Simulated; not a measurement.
# Ca2Ta2Ga4, HSE06: a self-consistent calculation at fixed positions

Program: an electronic-structure code (development build), plane waves with its own PAW datasets. The cell is a known structure type with other elements put in, then strained and with its atoms displaced. It was generated, and needn't be a real material.

## Input

Lengths are in Å, energies in eV and positions fractional. Keys for the starting density, mixing and convergence are left out.

```yaml
crystal:
  lattice:
    - [4.259011, 0.155206, -0.021448]
    - [1.931301, -5.353612, 0.02419]
    - [0.036783, 0.046888, -7.486413]
  atoms:
    - { symbol: Ca, position: [0.504063, 0.056555, 0.274725] }
    - { symbol: Ca, position: [0.540428, 0.933945, 0.749394] }
    - { symbol: Ta, position: [0.253147, 0.413764, 0.732118] }
    - { symbol: Ta, position: [0.748889, 0.579571, 0.252349] }
    - { symbol: Ga, position: [0.146518, 0.697795, 0.440388] }
    - { symbol: Ga, position: [0.833558, 0.308345, 0.927199] }
    - { symbol: Ga, position: [0.841087, 0.340466, 0.534176] }
    - { symbol: Ga, position: [0.123009, 0.668826, 0.086907] }
kpoints:
  mp_grid: { grid: [3, 2, 2], shift: [0, 0, 0] }
magnetization:
  spin_polarized: false
scf:
  occupations: { method: methfessel_paxton, width: 0.0927 }
hamiltonian:
  pseudopotentials: { kind: paw }
  xc: hse06
basis:
  ecutwfc: 420
```

## Result

The hybrid ran on the mesh above. Its free energy and density were then corrected to a 5×4×3 mesh, by adding the change that a PBE run showed between the two meshes.

- Free energy: -38629.9525 eV per cell, -4828.7441 eV per atom (its zero depends on the PAW datasets)
- Valence electrons: 98
- k-points at the start of the run: 8
- Spin: not polarised

Electrons near each atom are the smooth valence density's integral over a sphere (radii in Å: Ca 1.40, Ta 1.40, Ga 1.40). The spheres may overlap, only waves up to 11 Å⁻¹ are summed, and the values aren't ionic charges.

| Atom | Electrons |
|---|---|
| Ca 1 | 8.56 |
| Ca 2 | 8.51 |
| Ta 3 | 11.27 |
| Ta 4 | 11.57 |
| Ga 5 | 12.30 |
| Ga 6 | 12.11 |
| Ga 7 | 12.34 |
| Ga 8 | 12.45 |

Long-wave Fourier components of the smooth valence density, as its integral over the cell times exp(-iG·r), in electrons:

| h k l | d, Å | Re | Im |
|---|---|---|---|
| 0 0 1 | 7.486 | -4.77 | -2.76 |
| 0 1 0 | 5.420 | -22.6 | 0.55 |
| 0 1 -1 | 4.416 | -18.0 | -2.01 |
| 0 1 1 | 4.365 | 19.6 | 0.52 |
| 1 0 0 | 4.059 | 10.9 | 4.19 |
| 1 1 0 | 3.863 | -2.07 | 2.38 |
| 0 0 2 | 3.743 | -1.62 | 2.09 |
| 1 0 1 | 3.588 | 3.03 | -0.79 |
| 1 0 -1 | 3.548 | -1.48 | 4.26 |
| 1 1 1 | 3.438 | 3.27 | 1.12 |
| 1 1 -1 | 3.427 | -3.24 | 1.67 |
| 0 1 -2 | 3.098 | -14.1 | -6.67 |
| 0 1 2 | 3.062 | -5.02 | 1.61 |
| 1 -1 0 | 2.857 | -37.5 | -2.56 |

This state isn't known to be the ground state.
